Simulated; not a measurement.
# S2NaCu, LDA: a self-consistent calculation at fixed positions

Program: an electronic-structure code (development build), plane waves with its own PAW datasets. The cell is a known structure type with other elements put in, at an estimated volume. It was generated, and needn't be a real material.

## Input

Lengths are in Å, energies in eV and positions fractional. Keys for the starting density, mixing and convergence are left out.

```yaml
crystal:
  lattice:
    - [3.57772375, 0.0, 0.0]
    - [-1.78886137, 3.09840092, 0.0]
    - [-1.78886137, 1.03280064, 6.64919396]
  atoms:
    - { symbol: S, position: [0.264, 0.736, 0.792] }
    - { symbol: S, position: [0.736, 0.264, 0.208] }
    - { symbol: Na, position: [0.5, 0.5, 0.5] }
    - { symbol: Cu, position: [0.0, 0.0, 0.0], spin: 1, spin_axis: [1.0, 0.0, 0.0] }
kpoints:
  mp_grid: { grid: [6, 6, 3], shift: [0.5, 0.5, 0.0] }
magnetization:
  noncollinear: true
  spin_orbit: false
  spin_spiral: { q: [0.125, 0.0, 0.0] }
scf:
  occupations: { method: fermi_dirac }
hamiltonian:
  pseudopotentials: { kind: paw }
  xc: lda
basis:
  ecutwfc: 420
```

## Result

- Free energy: -9762.7096 eV per cell, -2440.6774 eV per atom (its zero depends on the PAW datasets)
- Energy extrapolated to zero smearing: -9762.6491 eV per cell
- Valence electrons: 40
- k-points at the start of the run: 54
- Spin: spinor wavefunctions, with every site's spin moment under 0.01 μB

Electrons near each atom are the smooth valence density's integral over a sphere (radii in Å: S 1.32, Na 1.40, Cu 1.40). The spheres may overlap, only waves up to 11 Å⁻¹ are summed, and the values aren't ionic charges.

| Atom | Electrons |
|---|---|
| S 1 | 5.18 |
| S 2 | 5.18 |
| Na 3 | 8.33 |
| Cu 4 | 18.48 |

Long-wave Fourier components of the smooth valence density, as its integral over the cell times exp(-iG·r), in electrons:

| h k l | d, Å | Re | Im |
|---|---|---|---|
| 0 0 1 | 6.649 | 12.2 | 0.00 |
| 0 0 2 | 3.325 | 16.8 | 0.00 |
| 0 1 0 | 3.062 | 7.44 | 0.00 |
| 1 0 0 | 3.062 | 7.45 | 0.00 |
| 1 -1 -1 | 3.062 | 7.45 | 0.00 |
| 1 -1 0 | 2.959 | 16.0 | 0.00 |
| 0 1 1 | 2.959 | 16.0 | 0.00 |
| 1 0 -1 | 2.959 | 16.0 | 0.00 |
| 0 1 -1 | 2.632 | 23.6 | 0.00 |
| 1 0 1 | 2.632 | 23.6 | 0.00 |
| 1 -1 -2 | 2.632 | 23.6 | 0.00 |
| 0 1 2 | 2.447 | 5.60 | 0.00 |
| 1 0 -2 | 2.447 | 5.60 | 0.00 |
| 1 -1 1 | 2.447 | 5.60 | 0.00 |

This state isn't known to be the ground state.
